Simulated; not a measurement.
# Si2Zn2S8Li4, PBE: a self-consistent calculation at fixed positions

Program: an electronic-structure code (development build), plane waves with its own PAW datasets. The cell is a known structure type with other elements put in, then strained and with its atoms displaced. It was generated, and needn't be a real material.

## Input

Lengths are in Å, energies in eV and positions fractional. Keys for the starting density, mixing and convergence are left out.

```yaml
crystal:
  lattice:
    - [6.263303, 0.075578, -0.052834]
    - [0.079374, 6.54716, -0.038271]
    - [-0.163015, -0.047085, 7.951427]
  atoms:
    - { symbol: Si, position: [0.804114, 0.327853, 0.023302] }
    - { symbol: Si, position: [0.303105, 0.677334, 0.524358] }
    - { symbol: Zn, position: [0.317081, 0.175652, 0.763471] }
    - { symbol: Zn, position: [0.810884, 0.822233, 0.267288] }
    - { symbol: S, position: [0.176314, 0.316084, 0.00734] }
    - { symbol: S, position: [0.676069, 0.689947, 0.512646] }
    - { symbol: S, position: [0.687101, 0.174864, 0.786963] }
    - { symbol: S, position: [0.178307, 0.818657, 0.281815] }
    - { symbol: S, position: [0.695269, 0.648106, 0.032188] }
    - { symbol: S, position: [0.201547, 0.346158, 0.527534] }
    - { symbol: S, position: [0.705434, 0.162787, 0.255842] }
    - { symbol: S, position: [0.192934, 0.848533, 0.757814] }
    - { symbol: Li, position: [0.310062, 0.176706, 0.292806] }
    - { symbol: Li, position: [0.804565, 0.82685, 0.786786] }
    - { symbol: Li, position: [0.310757, 0.665723, 0.995421] }
    - { symbol: Li, position: [0.808266, 0.320645, 0.499337] }
kpoints:
  mp_grid: { grid: [3, 3, 3], shift: [0.5, 0.0, 0.5] }
magnetization:
  spin_polarized: false
scf:
  occupations: { method: fermi_dirac }
  lower_state_search: "off"
hamiltonian:
  pseudopotentials: { kind: paw }
  xc: pbe
basis:
  ecutwfc: 420
```

## Result

- Free energy: -15960.3004 eV per cell, -997.5188 eV per atom (its zero depends on the PAW datasets)
- Energy extrapolated to zero smearing: -15960.3004 eV per cell
- Valence electrons: 92
- k-points at the start of the run: 14
- Spin: not polarised

Electrons near each atom are the smooth valence density's integral over a sphere (radii in Å: Si 1.40, Zn 1.40, S 1.32, Li 1.40). The spheres may overlap, only waves up to 11 Å⁻¹ are summed, and the values aren't ionic charges.

| Atom | Electrons |
|---|---|
| Si 1 | 3.50 |
| Si 2 | 3.38 |
| Zn 3 | 11.54 |
| Zn 4 | 11.53 |
| S 5 | 5.35 |
| S 6 | 5.35 |
| S 7 | 5.41 |
| S 8 | 5.38 |
| S 9 | 5.46 |
| S 10 | 5.42 |
| S 11 | 5.42 |
| S 12 | 5.40 |
| Li 13 | 2.85 |
| Li 14 | 2.88 |
| Li 15 | 2.83 |
| Li 16 | 2.82 |

Long-wave Fourier components of the smooth valence density, as its integral over the cell times exp(-iG·r), in electrons:

| h k l | d, Å | Re | Im |
|---|---|---|---|
| 0 0 1 | 7.949 | -0.14 | 0.11 |
| 0 1 0 | 6.545 | 7.08 | -0.19 |
| 1 0 0 | 6.260 | -0.05 | 0.36 |
| 0 1 -1 | 5.081 | -15.3 | -3.99 |
| 0 1 1 | 5.025 | 14.3 | -2.67 |
| 1 0 -1 | 4.988 | -16.8 | 8.09 |
| 1 0 1 | 4.851 | 16.6 | -6.18 |
| 1 1 0 | 4.579 | -12.7 | 5.49 |
| 1 -1 0 | 4.471 | 13.0 | -5.14 |
| 1 1 -1 | 4.018 | -5.69 | 1.82 |
| 0 0 2 | 3.975 | -14.9 | 4.98 |
| 1 1 1 | 3.919 | 6.20 | -3.83 |
| 1 -1 -1 | 3.918 | -6.89 | 1.95 |
| 1 -1 1 | 3.876 | 5.64 | -3.38 |

This state isn't known to be the ground state.
